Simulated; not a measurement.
# Ca4Cl4F4, PBE: a self-consistent calculation at fixed positions

Program: an electronic-structure code (development build), plane waves with its own PAW datasets. The cell is strained, with displaced atoms. It was generated, and needn't be a real material.

## Input

Lengths are in Å, energies in eV and positions fractional. Keys for the starting density, mixing and convergence are left out.

```yaml
crystal:
  lattice:
    - [7.642631, -0.044738, -0.041467]
    - [-0.022369, 3.98572, -0.022766]
    - [3.785013, -0.06223, 6.529545]
  atoms:
    - { symbol: Ca, position: [0.046011, 0.278451, 0.197889] }
    - { symbol: Ca, position: [0.564972, 0.295467, 0.185524] }
    - { symbol: Ca, position: [0.472642, 0.786281, 0.832477] }
    - { symbol: Ca, position: [0.927267, 0.827001, 0.845802] }
    - { symbol: Cl, position: [0.272656, 0.319976, 0.68073] }
    - { symbol: Cl, position: [0.806873, 0.25291, 0.629194] }
    - { symbol: Cl, position: [0.149552, 0.686347, 0.358929] }
    - { symbol: Cl, position: [0.694654, 0.744526, 0.342939] }
    - { symbol: F, position: [0.433946, 0.188984, 0.955923] }
    - { symbol: F, position: [0.860956, 0.265911, 0.003954] }
    - { symbol: F, position: [0.134509, 0.733035, 0.008439] }
    - { symbol: F, position: [0.649441, 0.758534, 0.97923] }
kpoints:
  mp_grid: { grid: [3, 5, 3], shift: [0.0, 0.5, 0.5] }
magnetization:
  spin_polarized: false
scf:
  occupations: { method: fermi_dirac }
  lower_state_search: "off"
hamiltonian:
  pseudopotentials: { kind: paw }
  xc: pbe
basis:
  ecutwfc: 420
```

## Result

- Free energy: -14841.1642 eV per cell, -1236.7637 eV per atom (its zero depends on the PAW datasets)
- Energy extrapolated to zero smearing: -14841.1642 eV per cell
- Valence electrons: 96
- k-points at the start of the run: 23
- Spin: not polarised

Electrons near each atom are the smooth valence density's integral over a sphere (radii in Å: Ca 1.40, Cl 1.28, F 0.96). The spheres may overlap, only waves up to 11 Å⁻¹ are summed, and the values aren't ionic charges.

| Atom | Electrons |
|---|---|
| Ca 1 | 8.59 |
| Ca 2 | 8.69 |
| Ca 3 | 9.15 |
| Ca 4 | 9.02 |
| Cl 5 | 6.26 |
| Cl 6 | 6.30 |
| Cl 7 | 6.33 |
| Cl 8 | 6.30 |
| F 9 | 6.83 |
| F 10 | 6.82 |
| F 11 | 6.75 |
| F 12 | 6.85 |

Long-wave Fourier components of the smooth valence density, as its integral over the cell times exp(-iG·r), in electrons:

| h k l | d, Å | Re | Im |
|---|---|---|---|
| 1 0 0 | 6.633 | 1.12 | 6.48 |
| 1 0 1 | 6.569 | -2.37 | -1.02 |
| 0 0 1 | 6.550 | 27.4 | 1.01 |
| 0 1 0 | 3.985 | -1.26 | -0.02 |
| 2 0 1 | 3.821 | -7.76 | -0.93 |
| 1 0 -1 | 3.809 | -3.76 | 6.89 |
| 1 0 2 | 3.773 | -0.28 | -0.16 |
| 1 -1 1 | 3.432 | -4.57 | 0.37 |
| 0 1 -1 | 3.423 | 11.6 | -4.52 |
| 1 -1 0 | 3.422 | -2.43 | 2.81 |
| 1 1 0 | 3.410 | -1.36 | 3.10 |
| 0 1 1 | 3.387 | -2.69 | 8.87 |
| 1 1 1 | 3.384 | -1.35 | -1.87 |
| 2 0 0 | 3.316 | 7.79 | -4.89 |

This state isn't known to be the ground state.
